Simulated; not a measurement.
# BaO5B2Cu, PBE: a self-consistent calculation at fixed positions

Program: an electronic-structure code (development build), plane waves with its own PAW datasets. The cell is a crystal's, with a point defect. It was generated, and needn't be a real material. It carries a charge of -1 e.

## Input

Lengths are in Å, energies in eV and positions fractional. Keys for the starting density, mixing and convergence are left out.

```yaml
crystal:
  lattice:
    - [3.307935, 4.726773, 0.179881]
    - [3.24074, -4.679228, -0.081053]
    - [0.368732, -0.109294, -4.086868]
  atoms:
    - { symbol: Ba, position: [0.972896, 0.984556, 0.01855] }
    - { symbol: O, position: [0.468892, 0.87217, 0.599086] }
    - { symbol: B, position: [0.139892, 0.521303, 0.389854] }
    - { symbol: O, position: [0.255682, 0.758215, 0.502305] }
    - { symbol: O, position: [0.520608, 0.076712, 0.812546] }
    - { symbol: B, position: [0.920839, 0.47565, 0.217054] }
    - { symbol: O, position: [0.663033, 0.735174, 0.542211] }
    - { symbol: O, position: [0.229611, 0.321802, 0.476677] }
    - { symbol: Cu, position: [0.582574, 0.396705, 0.513038] }
kpoints:
  mp_grid: { grid: [4, 4, 5], shift: [0.5, 0.5, 0.0] }
magnetization:
  spin_polarized: false
scf:
  occupations: { method: gaussian, width: 0.1814 }
  lower_state_search: "off"
hamiltonian:
  pseudopotentials: { kind: paw }
  xc: pbe
total_charge: -1
basis:
  ecutwfc: 420
```

## Result

- Free energy: -15704.6804 eV per cell, -1744.9645 eV per atom (its zero depends on the PAW datasets)
- Energy extrapolated to zero smearing: -15704.6685 eV per cell
- Valence electrons: 66
- k-points at the start of the run: 40
- Spin: not polarised

Electrons near each atom are the smooth valence density's integral over a sphere (radii in Å: Ba 1.40, O 0.95, B 1.15, Cu 1.40). The spheres may overlap, only waves up to 11 Å⁻¹ are summed, and the values aren't ionic charges.

| Atom | Electrons |
|---|---|
| Ba 1 | 7.42 |
| O 2 | 6.16 |
| B 3 | 4.77 |
| O 4 | 6.24 |
| O 5 | 5.66 |
| B 6 | 3.07 |
| O 7 | 5.65 |
| O 8 | 5.82 |
| Cu 9 | 19.12 |

Long-wave Fourier components of the smooth valence density, as the integral over the cell of the density times exp(-iG·r), in electrons:

| h k l | d, Å | Re | Im |
|---|---|---|---|
| 1 0 0 | 5.410 | -17.6 | 2.80 |
| 0 1 0 | 5.315 | -5.87 | -2.72 |
| 1 -1 0 | 4.697 | 3.79 | -8.19 |
| 0 0 1 | 4.087 | -28.9 | 5.65 |
| 0 1 1 | 3.395 | 17.3 | 7.93 |
| 1 0 1 | 3.311 | 17.9 | -10.5 |
| 1 1 0 | 3.265 | 6.64 | 0.52 |
| 1 0 -1 | 3.214 | 22.0 | 11.2 |
| 1 -1 -1 | 3.171 | -4.83 | 9.43 |
| 0 1 -1 | 3.104 | 18.3 | -5.49 |
| 1 -1 1 | 3.003 | -2.86 | 2.80 |
| 2 -1 0 | 2.845 | 10.8 | 17.6 |
| 1 -2 0 | 2.803 | 2.82 | 16.4 |
| 2 0 0 | 2.705 | 7.60 | -15.4 |

This state isn't known to be the ground state.
